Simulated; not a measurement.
# Cd3Nb, PBE: a self-consistent calculation at fixed positions

Program: an electronic-structure code (development build), plane waves with its own PAW datasets. The cell is a known structure type with other elements put in, then strained and with its atoms displaced. It was generated, and needn't be a real material.

## Input

Lengths are in Å, energies in eV and positions fractional. Keys for the starting density, mixing and convergence are left out.

```yaml
crystal:
  lattice:
    - [4.407992, 0.032454, -0.003177]
    - [0.032454, 4.3751, -0.052865]
    - [-0.003099, -0.051571, 4.292411]
  atoms:
    - { symbol: Cd, position: [0.95186, 0.509555, 0.518687] }
    - { symbol: Cd, position: [0.49405, 0.099145, 0.538412] }
    - { symbol: Cd, position: [0.531343, 0.492566, 0.917361] }
    - { symbol: Nb, position: [0.931517, 0.008438, 0.087713] }
kpoints:
  mp_grid: { grid: [4, 4, 4], shift: [0.0, 0.5, 0.5] }
magnetization:
  spin_polarized: false
scf:
  occupations: { method: fermi_dirac }
  lower_state_search: "off"
hamiltonian:
  pseudopotentials: { kind: paw }
  xc: pbe
basis:
  ecutwfc: 420
```

## Result

- Free energy: -29312.7976 eV per cell, -7328.1994 eV per atom (its zero depends on the PAW datasets)
- Energy extrapolated to zero smearing: -29312.7547 eV per cell
- Valence electrons: 73
- k-points at the start of the run: 32
- Spin: not polarised

Electrons near each atom are the smooth valence density's integral over a sphere (radii in Å: Cd 1.40, Nb 1.40). The spheres may overlap, only waves up to 11 Å⁻¹ are summed, and the values aren't ionic charges.

| Atom | Electrons |
|---|---|
| Cd 1 | 18.97 |
| Cd 2 | 19.05 |
| Cd 3 | 19.06 |
| Nb 4 | 11.12 |

Long-wave Fourier components of the smooth valence density, as its integral over the cell times exp(-iG·r), in electrons:

| h k l | d, Å | Re | Im |
|---|---|---|---|
| 1 0 0 | 4.408 | -8.28 | 11.4 |
| 0 1 0 | 4.374 | -10.0 | -9.80 |
| 0 0 1 | 4.292 | -9.93 | 8.96 |
| 1 1 0 | 3.128 | -4.78 | 4.87 |
| 0 1 -1 | 3.101 | -5.19 | 15.5 |
| 1 -1 0 | 3.082 | -4.27 | -13.3 |
| 1 0 -1 | 3.077 | -5.88 | 12.9 |
| 1 0 1 | 3.073 | -6.22 | -10.4 |
| 0 1 1 | 3.027 | -1.33 | -3.21 |
| 1 1 -1 | 2.550 | 34.8 | -2.81 |
| 1 -1 1 | 2.523 | 38.8 | 10.5 |
| 1 1 1 | 2.506 | 35.6 | -3.82 |
| 1 -1 -1 | 2.484 | 28.4 | 10.9 |
| 2 0 0 | 2.204 | 31.1 | 6.02 |

This state isn't known to be the ground state.
